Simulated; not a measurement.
# Rb8Cr4Cl16Br, a composed functional: a self-consistent calculation at fixed positions

Program: an electronic-structure code (development build), plane waves with its own PAW datasets. The cell is a crystal's, with a point defect. It was generated, and needn't be a real material.

## Input

Lengths are in Å, energies in eV and positions fractional. Keys for the starting density, mixing and convergence are left out.

```yaml
crystal:
  lattice:
    - [2.704795, 2.711724, 8.104841]
    - [10.311685, 0.237929, 0.0879]
    - [2.688977, 7.80452, -7.991862]
  atoms:
    - { symbol: Rb, position: [0.044061, 0.155259, 0.321124] }
    - { symbol: Rb, position: [0.044457, 0.665364, 0.31407] }
    - { symbol: Rb, position: [0.544641, 0.41069, 0.822134] }
    - { symbol: Rb, position: [0.545552, 0.909582, 0.818261] }
    - { symbol: Rb, position: [0.448862, 0.095441, 0.177381] }
    - { symbol: Rb, position: [0.458707, 0.591763, 0.178664] }
    - { symbol: Rb, position: [0.957299, 0.342539, 0.679975] }
    - { symbol: Rb, position: [0.960534, 0.842314, 0.686776] }
    - { symbol: Cr, position: [0.9926, 0.993423, 0.996292] }
    - { symbol: Cr, position: [0.004046, 0.500042, 0.999708] }
    - { symbol: Cr, position: [0.502808, 0.250272, 0.499888] }
    - { symbol: Cr, position: [0.5046, 0.749439, 0.498931] }
    - { symbol: Cl, position: [0.481211, 0.335557, 0.168315] }
    - { symbol: Cl, position: [0.490042, 0.826645, 0.172107] }
    - { symbol: Cl, position: [0.980359, 0.085507, 0.669866] }
    - { symbol: Cl, position: [0.976388, 0.584473, 0.679166] }
    - { symbol: Cl, position: [0.231185, 0.209786, 0.925859] }
    - { symbol: Cl, position: [0.230269, 0.719755, 0.922123] }
    - { symbol: Cl, position: [0.736359, 0.463984, 0.422136] }
    - { symbol: Cl, position: [0.737798, 0.957958, 0.419437] }
    - { symbol: Cl, position: [0.022558, 0.412793, 0.32801] }
    - { symbol: Cl, position: [0.009256, 0.916409, 0.332979] }
    - { symbol: Cl, position: [0.520812, 0.154201, 0.832363] }
    - { symbol: Cl, position: [0.520558, 0.661269, 0.821116] }
    - { symbol: Cl, position: [0.273588, 0.035157, 0.575127] }
    - { symbol: Cl, position: [0.262445, 0.54041, 0.584087] }
    - { symbol: Cl, position: [0.765634, 0.286143, 0.078006] }
    - { symbol: Cl, position: [0.772225, 0.787901, 0.076906] }
    - { symbol: Br, position: [0.189981, 0.981479, 0.872279] }
kpoints:
  mp_grid: { grid: [3, 2, 2], shift: [0.5, 0.0, 0.5] }
magnetization:
  spin_polarized: false
scf:
  occupations: { method: fermi_dirac, width: 0.0458 }
  lower_state_search: "off"
hamiltonian:
  pseudopotentials: { kind: paw }
  xc: { exchange: { rpbe: 0.35, rpw86: 0.65 }, correlation: pbe }
total_charge: -2
basis:
  ecutwfc: 420
```

## Result

- Free energy: -60165.4765 eV per cell, -2074.6716 eV per atom (its zero depends on the PAW datasets)
- Energy extrapolated to zero smearing: -60165.2952 eV per cell
- Valence electrons: 249
- k-points at the start of the run: 6
- Spin: not polarised

Electrons near each atom are the smooth valence density's integral over a sphere (radii in Å: Rb 1.40, Cr 1.40, Cl 1.28, Br 1.40). The spheres may overlap, only waves up to 11 Å⁻¹ are summed, and the values aren't ionic charges.

| Atom | Electrons |
|---|---|
| Rb 1 | 7.75 |
| Rb 2 | 7.73 |
| Rb 3 | 7.75 |
| Rb 4 | 7.77 |
| Rb 5 | 7.74 |
| Rb 6 | 7.76 |
| Rb 7 | 7.75 |
| Rb 8 | 7.75 |
| Cr 9 | 12.63 |
| Cr 10 | 12.49 |
| Cr 11 | 12.50 |
| Cr 12 | 12.48 |
| Cl 13 | 6.28 |
| Cl 14 | 6.29 |
| Cl 15 | 6.45 |
| Cl 16 | 6.28 |
| Cl 17 | 6.33 |
| Cl 18 | 6.35 |
| Cl 19 | 6.27 |
| Cl 20 | 6.25 |
| Cl 21 | 6.27 |
| Cl 22 | 6.30 |
| Cl 23 | 6.29 |
| Cl 24 | 6.30 |
| Cl 25 | 6.30 |
| Cl 26 | 6.26 |
| Cl 27 | 6.28 |
| Cl 28 | 6.28 |
| Br 29 | 6.28 |

Long-wave Fourier components of the smooth valence density, as its integral over the cell times exp(-iG·r), in electrons:

| h k l | d, Å | Re | Im |
|---|---|---|---|
| 0 0 1 | 9.852 | 5.45 | 5.00 |
| 0 1 0 | 8.967 | 6.71 | 2.14 |
| 0 1 1 | 8.551 | 2.96 | 5.19 |
| 1 0 -1 | 8.064 | 0.77 | -5.89 |
| 1 1 0 | 7.675 | 2.49 | -3.87 |
| 1 0 0 | 7.519 | 2.79 | -4.04 |
| 1 1 -1 | 6.492 | -2.17 | -3.04 |
| 1 1 1 | 5.695 | 5.36 | 0.81 |
| 0 1 -1 | 5.608 | 4.41 | -3.17 |
| 1 -1 -1 | 5.599 | -2.93 | -3.45 |
| 1 0 -2 | 5.450 | -4.50 | -3.42 |
| 0 1 2 | 5.306 | 0.16 | 5.83 |
| 1 0 1 | 4.962 | 16.9 | -2.02 |
| 1 -1 -2 | 4.931 | -4.95 | -3.20 |

This state isn't known to be the ground state.
